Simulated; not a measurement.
# LiPtGe2, PBE: a self-consistent calculation at fixed positions

Program: an electronic-structure code (development build), plane waves with its own PAW datasets. The cell is a known structure type with other elements put in, then strained and with its atoms displaced. It was generated, and needn't be a real material.

## Input

Lengths are in Å, energies in eV and positions fractional. Keys for the starting density, mixing and convergence are left out.

```yaml
crystal:
  lattice:
    - [0.062549, 3.142397, 2.959119]
    - [3.083585, 0.096556, 2.925112]
    - [3.096783, 3.121587, 0.083359]
  atoms:
    - { symbol: Li, position: [0.978849, 0.998115, 0.007623] }
    - { symbol: Pt, position: [0.496436, 0.511182, 0.497742] }
    - { symbol: Ge, position: [0.246489, 0.244819, 0.240571] }
    - { symbol: Ge, position: [0.764611, 0.749587, 0.733816] }
kpoints:
  mp_grid: { grid: [5, 5, 5], shift: [0.5, 0.5, 0.0] }
magnetization:
  spin_polarized: false
scf:
  occupations: { method: fermi_dirac }
  lower_state_search: "off"
hamiltonian:
  pseudopotentials: { kind: paw }
  xc: pbe
basis:
  ecutwfc: 420
```

## Result

- Free energy: -21318.5667 eV per cell, -5329.6417 eV per atom (its zero depends on the PAW datasets)
- Energy extrapolated to zero smearing: -21318.5427 eV per cell
- Valence electrons: 49
- k-points at the start of the run: 63
- Spin: not polarised

Electrons near each atom are the smooth valence density's integral over a sphere (radii in Å: Li 1.40, Pt 1.40, Ge 1.40). The spheres may overlap, only waves up to 11 Å⁻¹ are summed, and the values aren't ionic charges.

| Atom | Electrons |
|---|---|
| Li 1 | 3.24 |
| Pt 2 | 17.33 |
| Ge 3 | 13.21 |
| Ge 4 | 13.19 |

Long-wave Fourier components of the smooth valence density, as its integral over the cell times exp(-iG·r), in electrons:

| h k l | d, Å | Re | Im |
|---|---|---|---|
| 1 1 1 | 3.570 | -11.5 | 0.56 |
| 1 0 0 | 3.475 | -9.08 | -0.04 |
| 0 0 1 | 3.438 | -10.6 | -0.31 |
| 0 1 0 | 3.422 | -9.80 | 0.89 |
| 1 0 1 | 3.081 | -6.59 | -0.32 |
| 0 1 1 | 3.058 | -6.54 | -2.61 |
| 1 1 0 | 2.898 | -6.65 | 0.10 |
| 1 1 2 | 2.197 | 24.5 | 2.16 |
| 2 1 1 | 2.154 | 24.0 | 0.70 |
| 1 -1 0 | 2.145 | 23.9 | 0.05 |
| 1 2 1 | 2.120 | 23.6 | 0.66 |
| 1 0 -1 | 2.087 | 23.2 | -1.39 |
| 0 1 -1 | 2.071 | 23.1 | -1.42 |
| 2 1 2 | 1.882 | -3.01 | 0.37 |

This state isn't known to be the ground state.
